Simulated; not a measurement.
# Nd2Si4Co2, PBE +U: a self-consistent calculation at fixed positions

Program: an electronic-structure code (development build), plane waves with its own PAW datasets. The cell is a known structure type with other elements put in, at an estimated volume. It was generated, and needn't be a real material.

## Input

Lengths are in Å, energies in eV and positions fractional. Keys for the starting density, mixing and convergence are left out.

```yaml
crystal:
  lattice:
    - [3.97741648, 0.0, 0.0]
    - [1.98870874, -8.11870423, 0.0]
    - [0.0, 0.0, -3.93897764]
  atoms:
    - { symbol: Nd, position: [0.108, 0.784, 0.75], spin: 3.0 }
    - { symbol: Nd, position: [0.892, 0.216, 0.25], spin: -3.0 }
    - { symbol: Si, position: [0.2534, 0.4932, 0.25], spin: 0.0 }
    - { symbol: Si, position: [0.7466, 0.5068, 0.75], spin: 0.0 }
    - { symbol: Si, position: [0.4581, 0.0838, 0.75], spin: 0.0 }
    - { symbol: Si, position: [0.5419, 0.9162, 0.25], spin: 0.0 }
    - { symbol: Co, position: [0.6801, 0.6398, 0.25], spin: 3.0 }
    - { symbol: Co, position: [0.3199, 0.3602, 0.75], spin: -3.0 }
kpoints:
  mp_grid: { grid: [5, 3, 5], shift: [0.5, 0.5, 0.0] }
magnetization:
  spin_polarized: true
scf:
  occupations: { method: fermi_dirac, width: 0.0157 }
hamiltonian:
  pseudopotentials: { kind: paw }
  xc: pbe
  hubbard:
    projectors: all-electron-ortho-atomic
    sites:
      - { species: Co, l: d, u_eff: 1.95 }
      - { species: Nd, l: f, u_eff: 2.48 }
basis:
  ecutwfc: 420
```

## Result

- Free energy: -27459.1231 eV per cell, -3432.3904 eV per atom (its zero depends on the PAW datasets)
- Energy extrapolated to zero smearing: -27459.1214 eV per cell
- Valence electrons: 78
- k-points at the start of the run: 38 (the crystal's symmetry wasn't imposed)
- Spin: collinear
- Total spin moment of the cell: about 0.0 μB

Electrons near each atom are the smooth valence density's integral over a sphere (radii in Å: Nd 1.40, Si 1.40, Co 1.39). The spheres may overlap, only waves up to 11 Å⁻¹ are summed, and the values aren't ionic charges. The spin moments are the program's own, from other spheres that don't overlap.

| Atom | Electrons | Spin moment, μB |
|---|---|---|
| Nd 1 | 11.65 | 3.01 |
| Nd 2 | 11.65 | -3.01 |
| Si 3 | 3.87 | 0.00 |
| Si 4 | 3.87 | 0.00 |
| Si 5 | 3.68 | 0.01 |
| Si 6 | 3.68 | -0.01 |
| Co 7 | 17.43 | -0.01 |
| Co 8 | 17.43 | 0.01 |

Long-wave Fourier components of the smooth valence density, as its integral over the cell times exp(-iG·r), in electrons:

| h k l | d, Å | Re | Im |
|---|---|---|---|
| 0 1 0 | 8.119 | -16.4 | 0.00 |
| 0 2 0 | 4.059 | -15.6 | 0.00 |
| 1 1 0 | 3.863 | -2.40 | 0.00 |
| 1 0 0 | 3.863 | -2.40 | 0.00 |
| 0 1 1 | 3.544 | 7.24 | 0.00 |
| 0 1 -1 | 3.544 | -7.23 | 0.00 |
| 1 2 0 | 3.205 | 17.4 | 0.00 |
| 1 -1 0 | 3.205 | 17.4 | 0.00 |
| 0 2 1 | 2.827 | -27.4 | 0.00 |
| 0 2 -1 | 2.827 | 27.4 | 0.00 |
| 1 1 1 | 2.758 | -27.9 | 0.00 |
| 1 1 -1 | 2.758 | 27.9 | 0.00 |
| 1 0 1 | 2.758 | 27.9 | 0.00 |
| 1 0 -1 | 2.758 | -27.9 | 0.00 |

This state isn't known to be the ground state. An open f shell has many self-consistent states, and a run often ends in a higher one.
